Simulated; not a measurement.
# YPd2Si2, a composed functional: a self-consistent calculation at fixed positions

Program: an electronic-structure code (development build), plane waves with its own PAW datasets. The cell is strained, with displaced atoms. It was generated, and needn't be a real material.

## Input

Lengths are in Å, energies in eV and positions fractional. Keys for the starting density, mixing and convergence are left out.

```yaml
crystal:
  lattice:
    - [0.001769, 4.217477, 0.000652]
    - [4.210677, 0.001769, 0.00049]
    - [2.105639, 2.108845, -5.026683]
  atoms:
    - { symbol: "Y", position: [0.013962, 0.944541, 0.020925], spin: 0.0 }
    - { symbol: Pd, position: [0.794515, 0.206468, 0.504471], spin: 1.0 }
    - { symbol: Pd, position: [0.292437, 0.832985, 0.510501], spin: 1.0 }
    - { symbol: Si, position: [0.391187, 0.349498, 0.224529], spin: 0.0 }
    - { symbol: Si, position: [0.614668, 0.661378, 0.71127], spin: 0.0 }
kpoints:
  mp_grid: { grid: [3, 3, 2], shift: [0, 0, 0] }
magnetization:
  spin_polarized: true
scf:
  occupations: { method: fermi_dirac, width: 0.0353 }
hamiltonian:
  pseudopotentials: { kind: paw }
  xc: { preset: r2scan0, exx: 0.304 }
basis:
  ecutwfc: 500
```

## Result

The hybrid ran on the mesh above. Its free energy and density were then corrected to a 5×5×4 mesh, by adding the change that an r2SCAN run showed between the two meshes.

- Free energy: -19108.8299 eV per cell, -3821.7660 eV per atom (its zero depends on the PAW datasets)
- Valence electrons: 55
- k-points at the start of the run: 10
- Spin: collinear
- Total spin moment of the cell: about 0.2 μB

Electrons near each atom are the smooth valence density's integral over a sphere (radii in Å: Y 1.40, Pd 1.40, Si 1.40). The spheres may overlap, only waves up to 11 Å⁻¹ are summed, and the values aren't ionic charges. The spin moments are the program's own, from other spheres that don't overlap.

| Atom | Electrons | Spin moment, μB |
|---|---|---|
| Y 1 | 8.70 | 0.03 |
| Pd 2 | 17.79 | 0.03 |
| Pd 3 | 17.96 | 0.04 |
| Si 4 | 3.75 | 0.01 |
| Si 5 | 4.17 | 0.01 |

Long-wave Fourier components of the smooth valence density, as its integral over the cell times exp(-iG·r), in electrons:

| h k l | d, Å | Re | Im |
|---|---|---|---|
| 0 0 1 | 5.027 | -22.8 | 0.35 |
| 1 0 0 | 3.890 | 3.92 | -0.58 |
| 1 0 1 | 3.889 | 4.58 | -1.99 |
| 0 1 0 | 3.884 | 14.8 | 1.02 |
| 0 1 1 | 3.884 | -7.54 | 2.90 |
| 1 1 1 | 2.981 | -12.2 | 10.2 |
| 1 -1 0 | 2.978 | -14.6 | 1.12 |
| 1 0 -1 | 2.624 | 4.69 | 0.15 |
| 1 0 2 | 2.623 | 4.39 | -0.85 |
| 0 1 -1 | 2.623 | -2.76 | 2.36 |
| 0 1 2 | 2.622 | 13.6 | -1.22 |
| 1 1 0 | 2.565 | 21.2 | -6.18 |
| 1 1 2 | 2.564 | 20.4 | -8.73 |
| 1 -1 -1 | 2.563 | 22.6 | -3.25 |

This state isn't known to be the ground state.
